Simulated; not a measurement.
# Mg8Ba8Si8O, PBE: a self-consistent calculation at fixed positions

Program: an electronic-structure code (development build), plane waves with its own PAW datasets. The cell is a crystal's, with a point defect. It was generated, and needn't be a real material. It carries a charge of +2 e.

## Input

Lengths are in Å, energies in eV and positions fractional. Keys for the starting density, mixing and convergence are left out.

```yaml
crystal:
  lattice:
    - [9.331361, 4.521204, 0.042541]
    - [-0.108827, 9.260062, -0.025075]
    - [0.047014, -0.021404, 7.985059]
  atoms:
    - { symbol: Mg, position: [0.012574, 0.006404, 0.983403] }
    - { symbol: Mg, position: [0.966128, 0.549867, 0.986663] }
    - { symbol: Mg, position: [0.506249, 0.242527, 0.991404] }
    - { symbol: Mg, position: [0.517101, 0.728201, 0.971258] }
    - { symbol: Mg, position: [0.25848, 0.112468, 0.996459] }
    - { symbol: Mg, position: [0.271688, 0.59555, 0.003175] }
    - { symbol: Mg, position: [0.751672, 0.370822, 0.013771] }
    - { symbol: Mg, position: [0.726236, 0.897543, 3.4e-05] }
    - { symbol: Ba, position: [0.259617, 0.353438, 0.660961] }
    - { symbol: Ba, position: [0.237955, 0.880394, 0.642386] }
    - { symbol: Ba, position: [0.771429, 0.110309, 0.666009] }
    - { symbol: Ba, position: [0.763294, 0.632501, 0.669026] }
    - { symbol: Ba, position: [0.992638, 0.251247, 0.342812] }
    - { symbol: Ba, position: [0.001388, 0.735778, 0.321271] }
    - { symbol: Ba, position: [0.504542, 0.989133, 0.314312] }
    - { symbol: Ba, position: [0.500453, 0.476406, 0.308723] }
    - { symbol: Si, position: [0.227588, 0.38426, 0.213284] }
    - { symbol: Si, position: [0.257065, 0.867393, 0.191235] }
    - { symbol: Si, position: [0.758304, 0.119218, 0.186712] }
    - { symbol: Si, position: [0.748919, 0.638423, 0.193976] }
    - { symbol: Si, position: [0.991586, 0.257131, 0.781902] }
    - { symbol: Si, position: [0.984803, 0.738507, 0.791448] }
    - { symbol: Si, position: [0.500751, 0.008217, 0.804077] }
    - { symbol: Si, position: [0.50236, 0.513964, 0.792911] }
    - { symbol: O, position: [0.289674, 0.836832, 0.029381] }
kpoints:
  mp_grid: { grid: [2, 2, 3], shift: [0.0, 0.0, 0.5] }
magnetization:
  spin_polarized: false
scf:
  occupations: { method: fermi_dirac, width: 0.0333 }
  lower_state_search: "off"
hamiltonian:
  pseudopotentials: { kind: paw }
  xc: pbe
total_charge: 2
basis:
  ecutwfc: 420
```

## Result

- Free energy: -68659.5048 eV per cell, -2746.3802 eV per atom (its zero depends on the PAW datasets)
- Energy extrapolated to zero smearing: -68659.4842 eV per cell
- Valence electrons: 196
- k-points at the start of the run: 8
- Spin: not polarised

Electrons near each atom are the smooth valence density's integral over a sphere (radii in Å: Mg 1.40, Ba 1.40, Si 1.40, O 0.95). The spheres may overlap, only waves up to 11 Å⁻¹ are summed, and the values aren't ionic charges.

| Atom | Electrons |
|---|---|
| Mg 1 | 8.89 |
| Mg 2 | 9.07 |
| Mg 3 | 8.95 |
| Mg 4 | 9.08 |
| Mg 5 | 8.90 |
| Mg 6 | 8.93 |
| Mg 7 | 8.94 |
| Mg 8 | 9.04 |
| Ba 9 | 7.35 |
| Ba 10 | 7.33 |
| Ba 11 | 7.36 |
| Ba 12 | 7.39 |
| Ba 13 | 7.36 |
| Ba 14 | 7.38 |
| Ba 15 | 7.37 |
| Ba 16 | 7.38 |
| Si 17 | 3.05 |
| Si 18 | 5.80 |
| Si 19 | 3.14 |
| Si 20 | 3.15 |
| Si 21 | 3.08 |
| Si 22 | 3.16 |
| Si 23 | 3.17 |
| Si 24 | 3.11 |
| O 25 | 6.07 |

Long-wave Fourier components of the smooth valence density, as the integral over the cell of the density times exp(-iG·r), in electrons:

| h k l | d, Å | Re | Im |
|---|---|---|---|
| 1 0 0 | 9.383 | -2.19 | -1.67 |
| 0 1 0 | 8.381 | 3.69 | 5.18 |
| 1 1 0 | 8.227 | 1.99 | -3.00 |
| 0 0 1 | 7.985 | 56.2 | 0.65 |
| 1 0 1 | 6.116 | -8.62 | 0.65 |
| 1 0 -1 | 6.046 | -5.95 | -2.97 |
| 0 1 -1 | 5.810 | 2.31 | 4.46 |
| 0 1 1 | 5.753 | 1.80 | 7.82 |
| 1 1 1 | 5.731 | 4.87 | -4.68 |
| 1 1 -1 | 5.728 | 2.68 | -0.98 |
| 1 -1 0 | 5.240 | -2.50 | -3.86 |
| 2 1 0 | 5.128 | -4.33 | -7.34 |
| 2 0 0 | 4.692 | -4.33 | 5.99 |
| 1 2 0 | 4.629 | 4.58 | -6.72 |

This state isn't known to be the ground state.
